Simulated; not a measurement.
# Bi2O4Br2Sr2, PBE: a self-consistent calculation at fixed positions

Program: an electronic-structure code (development build), plane waves with its own PAW datasets. The cell is strained, with displaced atoms. It was generated, and needn't be a real material.

## Input

Lengths are in Å, energies in eV and positions fractional. Keys for the starting density, mixing and convergence are left out.

```yaml
crystal:
  lattice:
    - [5.904268, 0.054452, -0.114252]
    - [2.891596, -6.511215, 0.014567]
    - [0.111843, 0.063126, -5.555112]
  atoms:
    - { symbol: Bi, position: [0.063444, 0.848984, 0.733894] }
    - { symbol: Bi, position: [0.917366, 0.152779, 0.221341] }
    - { symbol: O, position: [0.227447, 0.993636, 0.007011] }
    - { symbol: O, position: [0.776802, 0.992802, 0.488895] }
    - { symbol: O, position: [0.775105, 0.988462, 0.9891] }
    - { symbol: O, position: [0.261778, 0.998912, 0.510913] }
    - { symbol: Br, position: [0.744051, 0.513564, 0.748128] }
    - { symbol: Br, position: [0.280694, 0.464285, 0.26563] }
    - { symbol: Sr, position: [0.429378, 0.210323, 0.776595] }
    - { symbol: Sr, position: [0.60919, 0.779143, 0.244067] }
kpoints:
  mp_grid: { grid: [4, 3, 3], shift: [0.0, 0.5, 0.5] }
magnetization:
  spin_polarized: false
scf:
  occupations: { method: fermi_dirac }
  lower_state_search: "off"
hamiltonian:
  pseudopotentials: { kind: paw }
  xc: pbe
basis:
  ecutwfc: 420
```

## Result

- Free energy: -39726.3361 eV per cell, -3972.6336 eV per atom (its zero depends on the PAW datasets)
- Energy extrapolated to zero smearing: -39726.3361 eV per cell
- Valence electrons: 88
- k-points at the start of the run: 19
- Spin: not polarised

Electrons near each atom are the smooth valence density's integral over a sphere (radii in Å: Bi 1.40, O 0.95, Br 1.40, Sr 1.40). The spheres may overlap, only waves up to 11 Å⁻¹ are summed, and the values aren't ionic charges.

| Atom | Electrons |
|---|---|
| Bi 1 | 12.91 |
| Bi 2 | 12.89 |
| O 3 | 5.69 |
| O 4 | 5.69 |
| O 5 | 5.76 |
| O 6 | 5.60 |
| Br 7 | 6.10 |
| Br 8 | 6.10 |
| Sr 9 | 8.06 |
| Sr 10 | 8.05 |

Long-wave Fourier components of the smooth valence density, as the integral over the cell of the density times exp(-iG·r), in electrons:

| h k l | d, Å | Re | Im |
|---|---|---|---|
| 0 1 0 | 6.536 | 29.5 | 0.18 |
| 0 0 1 | 5.551 | 1.78 | 0.20 |
| 1 0 0 | 5.414 | 9.52 | 2.69 |
| 1 1 0 | 5.342 | 11.6 | 2.01 |
| 0 1 -1 | 4.277 | 7.03 | -3.30 |
| 0 1 1 | 4.186 | -4.63 | -2.16 |
| 1 0 1 | 3.966 | 7.47 | 1.93 |
| 1 1 1 | 3.901 | -8.13 | -0.66 |
| 1 1 -1 | 3.799 | 10.1 | -1.09 |
| 1 0 -1 | 3.792 | -6.08 | 0.88 |
| 1 -1 0 | 3.535 | 10.6 | -0.96 |
| 1 2 0 | 3.476 | 10.4 | -0.05 |
| 0 2 0 | 3.268 | 10.2 | 1.91 |
| 1 -1 1 | 3.039 | 31.1 | 0.08 |

This state isn't known to be the ground state.
